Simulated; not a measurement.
# Ag4Na2, a composed functional: a self-consistent calculation at fixed positions

Program: an electronic-structure code (development build), plane waves with its own PAW datasets. The cell is strained, with displaced atoms. It was generated, and needn't be a real material.

## Input

Lengths are in Å, energies in eV and positions fractional. Keys for the starting density, mixing and convergence are left out.

```yaml
crystal:
  lattice:
    - [0.047575, 4.064024, 4.043745]
    - [4.010003, 0.042627, 4.048694]
    - [4.050194, 4.109163, 0.002436]
  atoms:
    - { symbol: Ag, position: [0.629205, 0.617129, 0.627096] }
    - { symbol: Ag, position: [0.137378, 0.6357, 0.600915] }
    - { symbol: Ag, position: [0.618273, 0.622334, 0.142114] }
    - { symbol: Ag, position: [0.621306, 0.130184, 0.62873] }
    - { symbol: Na, position: [0.986777, 0.997091, 0.017348] }
    - { symbol: Na, position: [0.248993, 0.246279, 0.242832] }
kpoints:
  mp_grid: { grid: [3, 3, 2], shift: [0, 0, 0] }
magnetization:
  spin_polarized: false
scf:
  occupations: { method: fermi_dirac }
hamiltonian:
  pseudopotentials: { kind: paw }
  xc:
    exchange: pbe
    correlation: pbe
    exx: [{ coeff: 0.193, omega: 0.762 }, { coeff: 0.077 }]
basis:
  ecutwfc: 420
```

## Result

The hybrid ran on the mesh above. Its free energy and density were then corrected to a 4×4×4 mesh, by adding the change that a PBE run showed between the two meshes.

- Free energy: -33344.5907 eV per cell, -5557.4318 eV per atom (its zero depends on the PAW datasets)
- Valence electrons: 94
- k-points at the start of the run: 10
- Spin: not polarised

Electrons near each atom are the smooth valence density's integral over a sphere (radii in Å: Ag 1.40, Na 1.40). The spheres may overlap, only waves up to 11 Å⁻¹ are summed, and the values aren't ionic charges.

| Atom | Electrons |
|---|---|
| Ag 1 | 18.05 |
| Ag 2 | 18.07 |
| Ag 3 | 18.07 |
| Ag 4 | 18.06 |
| Na 5 | 8.25 |
| Na 6 | 8.26 |

Long-wave Fourier components of the smooth valence density, as its integral over the cell times exp(-iG·r), in electrons:

| h k l | d, Å | Re | Im |
|---|---|---|---|
| 1 1 1 | 4.699 | -16.4 | -14.0 |
| 0 0 1 | 4.695 | -17.0 | 11.4 |
| 0 1 0 | 4.633 | -14.9 | 14.5 |
| 1 0 0 | 4.626 | -16.0 | 14.1 |
| 1 0 1 | 4.065 | -0.73 | -0.64 |
| 1 1 0 | 4.045 | 3.51 | 0.40 |
| 0 1 1 | 4.006 | 3.99 | -1.19 |
| 1 1 2 | 2.885 | 13.0 | 3.20 |
| 0 1 -1 | 2.868 | 12.8 | -2.60 |
| 2 1 1 | 2.866 | 13.0 | 1.90 |
| 1 2 1 | 2.849 | 13.0 | -0.34 |
| 1 0 -1 | 2.844 | 13.3 | 2.33 |
| 1 -1 0 | 2.822 | 12.9 | -0.84 |
| 1 0 2 | 2.462 | 24.1 | 16.8 |

This state isn't known to be the ground state.
